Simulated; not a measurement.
# P8Fe2, r2SCAN: a self-consistent calculation at fixed positions

Program: an electronic-structure code (development build), plane waves with its own PAW datasets. The cell is disordered. It was generated, and needn't be a real material.

## Input

Lengths are in Å, energies in eV and positions fractional. Keys for the starting density, mixing and convergence are left out.

```yaml
crystal:
  lattice:
    - [5.249829, -0.112938, -0.011851]
    - [-0.252503, 5.764691, -0.564182]
    - [0.757506, -0.143946, 4.693446]
  atoms:
    - { symbol: P, position: [0.815234, 0.621498, 0.900615] }
    - { symbol: P, position: [0.694243, 0.954208, 0.737856] }
    - { symbol: P, position: [0.1955, 0.435776, 0.960172] }
    - { symbol: P, position: [0.763452, 0.267881, 0.092788] }
    - { symbol: Fe, position: [0.424365, 0.204153, 0.514191] }
    - { symbol: Fe, position: [0.246886, 0.788066, 0.684242] }
    - { symbol: P, position: [0.921648, 0.614775, 0.365081] }
    - { symbol: P, position: [0.422125, 0.774777, 0.151912] }
    - { symbol: P, position: [0.947267, 0.279789, 0.593365] }
    - { symbol: P, position: [0.128103, 0.068378, 0.145254] }
kpoints:
  mp_grid: { grid: [4, 3, 4], shift: [0.5, 0.0, 0.0] }
magnetization:
  spin_polarized: false
scf:
  occupations: { method: cold, width: 0.2329 }
  lower_state_search: "off"
hamiltonian:
  pseudopotentials: { kind: paw }
  xc: r2scan
basis:
  ecutwfc: 500
```

## Result

- Free energy: -15035.9463 eV per cell, -1503.5946 eV per atom (its zero depends on the PAW datasets)
- Energy extrapolated to zero smearing: -15035.9647 eV per cell
- Valence electrons: 72
- k-points at the start of the run: 24
- Spin: not polarised

Electrons near each atom are the smooth valence density's integral over a sphere (radii in Å: P 1.39, Fe 1.40). The spheres may overlap, only waves up to 11 Å⁻¹ are summed, and the values aren't ionic charges.

| Atom | Electrons |
|---|---|
| P 1 | 5.11 |
| P 2 | 4.79 |
| P 3 | 5.00 |
| P 4 | 5.00 |
| Fe 5 | 15.57 |
| Fe 6 | 15.70 |
| P 7 | 4.85 |
| P 8 | 4.69 |
| P 9 | 5.00 |
| P 10 | 4.75 |

Long-wave Fourier components of the smooth valence density, as its integral over the cell times exp(-iG·r), in electrons:

| h k l | d, Å | Re | Im |
|---|---|---|---|
| 0 1 0 | 5.740 | 5.05 | -0.41 |
| 1 0 0 | 5.180 | -4.92 | -15.3 |
| 0 0 1 | 4.660 | -12.0 | 12.1 |
| 1 -1 0 | 3.934 | -13.3 | -12.4 |
| 0 1 -1 | 3.861 | 3.60 | 4.23 |
| 1 1 0 | 3.763 | 0.08 | 2.13 |
| 1 0 1 | 3.757 | 17.9 | 8.26 |
| 0 1 1 | 3.416 | -14.5 | 9.92 |
| 1 -1 1 | 3.355 | 3.92 | 4.05 |
| 1 0 -1 | 3.231 | 0.55 | 9.60 |
| 1 1 1 | 2.968 | 2.79 | -0.77 |
| 1 1 -1 | 2.889 | 5.05 | -14.4 |
| 0 2 0 | 2.870 | -20.0 | -1.95 |
| 1 -1 -1 | 2.748 | 1.37 | 20.9 |

This state isn't known to be the ground state.
